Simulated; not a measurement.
# LiCs2F6Ga, PBE: a self-consistent calculation at fixed positions

Program: an electronic-structure code (development build), plane waves with its own PAW datasets. The cell is strained, with displaced atoms. It was generated, and needn't be a real material.

## Input

Lengths are in Å, energies in eV and positions fractional. Keys for the starting density, mixing and convergence are left out.

```yaml
crystal:
  lattice:
    - [3.183382, 5.550891, -0.019636]
    - [-3.155238, 5.534642, -0.05329]
    - [0.027391, -0.034268, 5.28263]
  atoms:
    - { symbol: Li, position: [0.998007, 0.992262, 0.501742] }
    - { symbol: Cs, position: [0.31403, 0.346405, 0.273883] }
    - { symbol: Cs, position: [0.676247, 0.648451, 0.728615] }
    - { symbol: F, position: [0.162452, 0.13025, 0.753588] }
    - { symbol: F, position: [0.713704, 0.145498, 0.748817] }
    - { symbol: F, position: [0.138658, 0.737639, 0.763361] }
    - { symbol: F, position: [0.293573, 0.853457, 0.235208] }
    - { symbol: F, position: [0.854377, 0.875766, 0.221778] }
    - { symbol: F, position: [0.855455, 0.283412, 0.241143] }
    - { symbol: Ga, position: [0.990239, 0.997614, 0.989371] }
kpoints:
  mp_grid: { grid: [3, 4, 4], shift: [0.5, 0.5, 0.5] }
magnetization:
  spin_polarized: false
scf:
  occupations: { method: gaussian, width: 0.0114 }
  lower_state_search: "off"
hamiltonian:
  pseudopotentials: { kind: paw }
  xc: pbe
basis:
  ecutwfc: 420
```

## Result

- Free energy: -20190.5007 eV per cell, -2019.0501 eV per atom (its zero depends on the PAW datasets)
- Energy extrapolated to zero smearing: -20190.5007 eV per cell
- Valence electrons: 76
- k-points at the start of the run: 24
- Spin: not polarised

Electrons near each atom are the smooth valence density's integral over a sphere (radii in Å: Li 1.40, Cs 1.40, F 0.96, Ga 1.40). The spheres may overlap, only waves up to 11 Å⁻¹ are summed, and the values aren't ionic charges.

| Atom | Electrons |
|---|---|
| Li 1 | 3.32 |
| Cs 2 | 6.68 |
| Cs 3 | 6.68 |
| F 4 | 6.67 |
| F 5 | 6.69 |
| F 6 | 6.73 |
| F 7 | 6.67 |
| F 8 | 6.71 |
| F 9 | 6.68 |
| Ga 10 | 12.63 |

Long-wave Fourier components of the smooth valence density, as its integral over the cell times exp(-iG·r), in electrons:

| h k l | d, Å | Re | Im |
|---|---|---|---|
| 1 1 0 | 5.542 | 22.0 | 0.20 |
| 1 0 0 | 5.515 | 20.8 | 0.34 |
| 0 1 0 | 5.490 | 21.7 | 0.10 |
| 0 0 1 | 5.282 | 9.70 | 0.86 |
| 1 1 -1 | 3.849 | 8.19 | 0.41 |
| 0 1 -1 | 3.836 | 10.4 | 0.12 |
| 1 0 1 | 3.820 | 9.03 | 1.09 |
| 1 0 -1 | 3.809 | 9.76 | 0.27 |
| 1 1 1 | 3.799 | 9.94 | 1.87 |
| 0 1 1 | 3.777 | 8.86 | 2.78 |
| 2 1 0 | 3.199 | 8.27 | 3.33 |
| 1 2 0 | 3.185 | 10.3 | 3.20 |
| 1 -1 0 | 3.169 | 8.60 | -0.48 |
| 2 2 0 | 2.771 | -5.27 | 2.87 |

This state isn't known to be the ground state.
